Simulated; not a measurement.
# Au2Br6Cs2, PBEsol: a self-consistent calculation at fixed positions

Program: an electronic-structure code (development build), plane waves with its own PAW datasets. The cell is strained, with displaced atoms. It was generated, and needn't be a real material.

## Input

Lengths are in Å, energies in eV and positions fractional. Keys for the starting density, mixing and convergence are left out.

```yaml
crystal:
  lattice:
    - [0.029732, 7.550454, -0.030047]
    - [7.53365, 0.029732, 0.142477]
    - [3.677872, 3.811988, -5.423635]
  atoms:
    - { symbol: Au, position: [0.028662, 0.998821, 0.011887] }
    - { symbol: Au, position: [0.475058, 0.501758, 0.014615] }
    - { symbol: Br, position: [0.21543, 0.248802, 0.995327] }
    - { symbol: Br, position: [0.226172, 0.752802, 0.003185] }
    - { symbol: Br, position: [0.751968, 0.792029, 0.009009] }
    - { symbol: Br, position: [0.757372, 0.239305, 0.011601] }
    - { symbol: Br, position: [0.703294, 0.707517, 0.581579] }
    - { symbol: Br, position: [0.246565, 0.265942, 0.442527] }
    - { symbol: Cs, position: [0.723674, 0.247668, 0.513454] }
    - { symbol: Cs, position: [0.257533, 0.782653, 0.459339] }
kpoints:
  mp_grid: { grid: [3, 3, 4], shift: [0.0, 0.5, 0.0] }
magnetization:
  spin_polarized: false
scf:
  occupations: { method: gaussian, width: 0.0286 }
  lower_state_search: "off"
hamiltonian:
  pseudopotentials: { kind: paw }
  xc: pbesol
basis:
  ecutwfc: 420
```

## Result

- Free energy: -53612.5968 eV per cell, -5361.2597 eV per atom (its zero depends on the PAW datasets)
- Energy extrapolated to zero smearing: -53612.5968 eV per cell
- Valence electrons: 98
- k-points at the start of the run: 19
- Spin: not polarised

Electrons near each atom are the smooth valence density's integral over a sphere (radii in Å: Au 1.40, Br 1.40, Cs 1.40). The spheres may overlap, only waves up to 11 Å⁻¹ are summed, and the values aren't ionic charges.

| Atom | Electrons |
|---|---|
| Au 1 | 17.98 |
| Au 2 | 17.95 |
| Br 3 | 6.26 |
| Br 4 | 6.19 |
| Br 5 | 6.04 |
| Br 6 | 6.02 |
| Br 7 | 6.17 |
| Br 8 | 6.18 |
| Cs 9 | 6.68 |
| Cs 10 | 6.68 |

Long-wave Fourier components of the smooth valence density, as its integral over the cell times exp(-iG·r), in electrons:

| h k l | d, Å | Re | Im |
|---|---|---|---|
| 0 1 0 | 6.318 | 1.39 | -0.21 |
| 1 0 1 | 6.240 | -1.56 | -5.43 |
| 1 0 0 | 6.193 | -0.62 | -5.63 |
| 0 1 1 | 6.098 | 0.15 | 0.25 |
| 0 0 1 | 5.477 | 31.8 | -3.64 |
| 1 1 1 | 5.353 | 30.2 | -1.20 |
| 1 -1 0 | 5.310 | 29.9 | 0.74 |
| 1 -1 1 | 3.876 | 28.5 | 1.46 |
| 1 1 0 | 3.869 | 28.7 | -1.75 |
| 1 1 2 | 3.788 | 28.9 | -4.07 |
| 2 0 1 | 3.775 | 26.6 | -1.04 |
| 0 2 1 | 3.765 | 28.5 | -0.58 |
| 1 -1 -1 | 3.752 | 27.8 | 2.76 |
| 0 1 -1 | 3.335 | 3.01 | 0.98 |

This state isn't known to be the ground state.
